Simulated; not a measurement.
# CdMo, r2SCAN: a self-consistent calculation at fixed positions

Program: an electronic-structure code (development build), plane waves with its own PAW datasets. The cell is a known structure type with other elements put in, at an estimated volume. It was generated, and needn't be a real material.

## Input

Lengths are in Å, energies in eV and positions fractional. Keys for the starting density, mixing and convergence are left out.

```yaml
crystal:
  lattice:
    - [0.0, 2.65196316, 2.65196316]
    - [2.65196316, 0.0, 2.65196316]
    - [2.65196316, 2.65196316, 0.0]
  atoms:
    - { symbol: Cd, position: [0.5, 0.5, 0.5] }
    - { symbol: Mo, position: [0.0, 0.0, 0.0] }
kpoints:
  mp_grid: { grid: [6, 6, 6], shift: [0.0, 0.0, 0.0] }
magnetization:
  spin_polarized: false
scf:
  occupations: { method: methfessel_paxton, width: 0.0221 }
  lower_state_search: "off"
hamiltonian:
  pseudopotentials: { kind: paw }
  xc: r2scan
basis:
  ecutwfc: 500
```

## Result

- Free energy: -13232.5480 eV per cell, -6616.2740 eV per atom (its zero depends on the PAW datasets)
- Energy extrapolated to zero smearing: -13232.5479 eV per cell
- Valence electrons: 34
- k-points at the start of the run: 16
- Spin: not polarised

Electrons near each atom are the smooth valence density's integral over a sphere (radii in Å: Cd 1.40, Mo 1.40). The spheres may overlap, only waves up to 11 Å⁻¹ are summed, and the values aren't ionic charges.

| Atom | Electrons |
|---|---|
| Cd 1 | 19.28 |
| Mo 2 | 12.49 |

Long-wave Fourier components of the smooth valence density, as its integral over the cell times exp(-iG·r), in electrons:

| h k l | d, Å | Re | Im |
|---|---|---|---|
| 1 1 1 | 3.062 | -5.84 | 0.00 |
| 0 0 1 | 3.062 | -5.84 | 0.00 |
| 0 1 0 | 3.062 | -5.84 | 0.00 |
| 1 0 0 | 3.062 | -5.84 | 0.00 |
| 0 1 1 | 2.652 | 18.9 | 0.00 |
| 1 0 1 | 2.652 | 18.9 | 0.00 |
| 1 1 0 | 2.652 | 18.9 | 0.00 |
| 1 2 1 | 1.875 | 12.3 | 0.00 |
| 2 1 1 | 1.875 | 12.3 | 0.00 |
| 0 1 -1 | 1.875 | 12.3 | 0.00 |
| 1 0 -1 | 1.875 | 12.3 | 0.00 |
| 1 1 2 | 1.875 | 12.3 | 0.00 |
| 1 -1 0 | 1.875 | 12.3 | 0.00 |
| 0 2 1 | 1.599 | -3.86 | 0.00 |

This state isn't known to be the ground state.
